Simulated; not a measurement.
# CoAs2, LDA: a self-consistent calculation at fixed positions

Program: an electronic-structure code (development build), plane waves with its own PAW datasets. The cell is a known structure type with other elements put in, then strained and with its atoms displaced. It was generated, and needn't be a real material.

## Input

Lengths are in Å, energies in eV and positions fractional. Keys for the starting density, mixing and convergence are left out.

```yaml
crystal:
  lattice:
    - [1.644608, 2.893829, 0.043749]
    - [-1.593337, 2.864227, 0.014172]
    - [0.0478, 0.054046, 5.309744]
  atoms:
    - { symbol: Co, position: [0.069329, 0.897326, 0.009802] }
    - { symbol: As, position: [0.312456, 0.348585, 0.254539] }
    - { symbol: As, position: [0.641347, 0.653452, 0.751633] }
kpoints:
  mp_grid: { grid: [6, 6, 4], shift: [0.0, 0.0, 0.5] }
magnetization:
  spin_polarized: false
scf:
  occupations: { method: fermi_dirac }
  lower_state_search: "off"
hamiltonian:
  pseudopotentials: { kind: paw }
  xc: lda
basis:
  ecutwfc: 420
```

## Result

- Free energy: -14609.6375 eV per cell, -4869.8792 eV per atom (its zero depends on the PAW datasets)
- Energy extrapolated to zero smearing: -14609.6074 eV per cell
- Valence electrons: 47
- k-points at the start of the run: 72
- Spin: not polarised

Electrons near each atom are the smooth valence density's integral over a sphere (radii in Å: Co 1.39, As 1.40). The spheres may overlap, only waves up to 11 Å⁻¹ are summed, and the values aren't ionic charges.

| Atom | Electrons |
|---|---|
| Co 1 | 17.64 |
| As 2 | 14.35 |
| As 3 | 14.19 |

Long-wave Fourier components of the smooth valence density, as its integral over the cell times exp(-iG·r), in electrons:

| h k l | d, Å | Re | Im |
|---|---|---|---|
| 0 0 1 | 5.308 | 15.0 | -0.94 |
| 1 1 0 | 2.878 | 4.24 | 1.49 |
| 1 0 0 | 2.843 | 1.35 | -6.69 |
| 0 1 0 | 2.800 | -1.28 | 7.47 |
| 0 0 2 | 2.654 | -6.60 | -0.76 |
| 1 1 1 | 2.552 | 27.6 | 3.65 |
| 1 0 1 | 2.534 | -4.99 | -7.44 |
| 1 1 -1 | 2.509 | -4.82 | 0.55 |
| 0 1 -1 | 2.483 | 22.9 | 7.59 |
| 1 0 -1 | 2.480 | 25.3 | -1.73 |
| 0 1 1 | 2.471 | -4.76 | 6.65 |
| 1 1 2 | 1.971 | 14.9 | 1.35 |
| 1 0 2 | 1.965 | 15.3 | -4.26 |
| 1 1 -2 | 1.932 | 14.5 | 4.05 |

This state isn't known to be the ground state.
